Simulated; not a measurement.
# Co3S2Sn2, a composed functional: a self-consistent calculation at fixed positions

Program: an electronic-structure code (development build), plane waves with its own PAW datasets. The cell is a crystal's, with a point defect. It was generated, and needn't be a real material.

## Input

Lengths are in Å, energies in eV and positions fractional. Keys for the starting density, mixing and convergence are left out.

```yaml
crystal:
  lattice:
    - [2.678703, 4.663033, -0.041604]
    - [-2.720668, 4.687262, -0.064279]
    - [0.032509, -3.166692, 4.358567]
  atoms:
    - { symbol: Co, position: [0.006104, 0.002958, 0.51984] }
    - { symbol: Co, position: [0.480923, 0.985837, 0.472828] }
    - { symbol: Co, position: [0.01448, 0.494446, 0.496843] }
    - { symbol: S, position: [0.298019, 0.275494, 0.860876] }
    - { symbol: Sn, position: [0.736179, 0.706394, 0.124185] }
    - { symbol: S, position: [0.484038, 0.50338, 0.484315] }
    - { symbol: Sn, position: [0.010611, 0.007226, 0.997755] }
kpoints:
  mp_grid: { grid: [4, 4, 4], shift: [0.5, 0.0, 0.5] }
magnetization:
  spin_polarized: false
scf:
  occupations: { method: fermi_dirac }
  lower_state_search: "off"
hamiltonian:
  pseudopotentials: { kind: paw }
  xc: { exchange: r2scan, correlation: pbesol }
basis:
  ecutwfc: 500
```

## Result

- Free energy: -29317.3274 eV per cell, -4188.1896 eV per atom (its zero depends on the PAW datasets)
- Energy extrapolated to zero smearing: -29317.2215 eV per cell
- Valence electrons: 91
- k-points at the start of the run: 32
- Spin: not polarised

Electrons near each atom are the smooth valence density's integral over a sphere (radii in Å: Co 1.39, S 1.32, Sn 1.40). The spheres may overlap, only waves up to 11 Å⁻¹ are summed, and the values aren't ionic charges.

| Atom | Electrons |
|---|---|
| Co 1 | 17.21 |
| Co 2 | 17.01 |
| Co 3 | 17.00 |
| S 4 | 5.61 |
| Sn 5 | 12.69 |
| S 6 | 5.22 |
| Sn 7 | 12.37 |

Long-wave Fourier components of the smooth valence density, as its integral over the cell times exp(-iG·r), in electrons:

| h k l | d, Å | Re | Im |
|---|---|---|---|
| 1 1 -1 | 4.429 | 15.7 | -8.45 |
| 0 1 0 | 4.387 | 17.6 | 6.26 |
| 1 0 0 | 4.378 | 19.0 | 1.83 |
| 0 0 1 | 4.322 | -27.0 | -5.55 |
| 0 1 -1 | 3.836 | -12.2 | 1.80 |
| 1 0 -1 | 3.790 | -11.4 | 3.69 |
| 1 1 0 | 3.751 | -12.7 | -5.51 |
| 1 2 -1 | 2.709 | 6.89 | -0.94 |
| 1 -1 0 | 2.700 | 7.08 | -0.70 |
| 1 1 -2 | 2.693 | 1.25 | -1.30 |
| 2 1 -1 | 2.689 | 6.48 | -8.13 |
| 1 0 1 | 2.655 | 2.87 | 9.90 |
| 0 1 1 | 2.644 | 2.80 | 3.89 |
| 1 2 -2 | 2.321 | 21.5 | 3.31 |

This state isn't known to be the ground state.
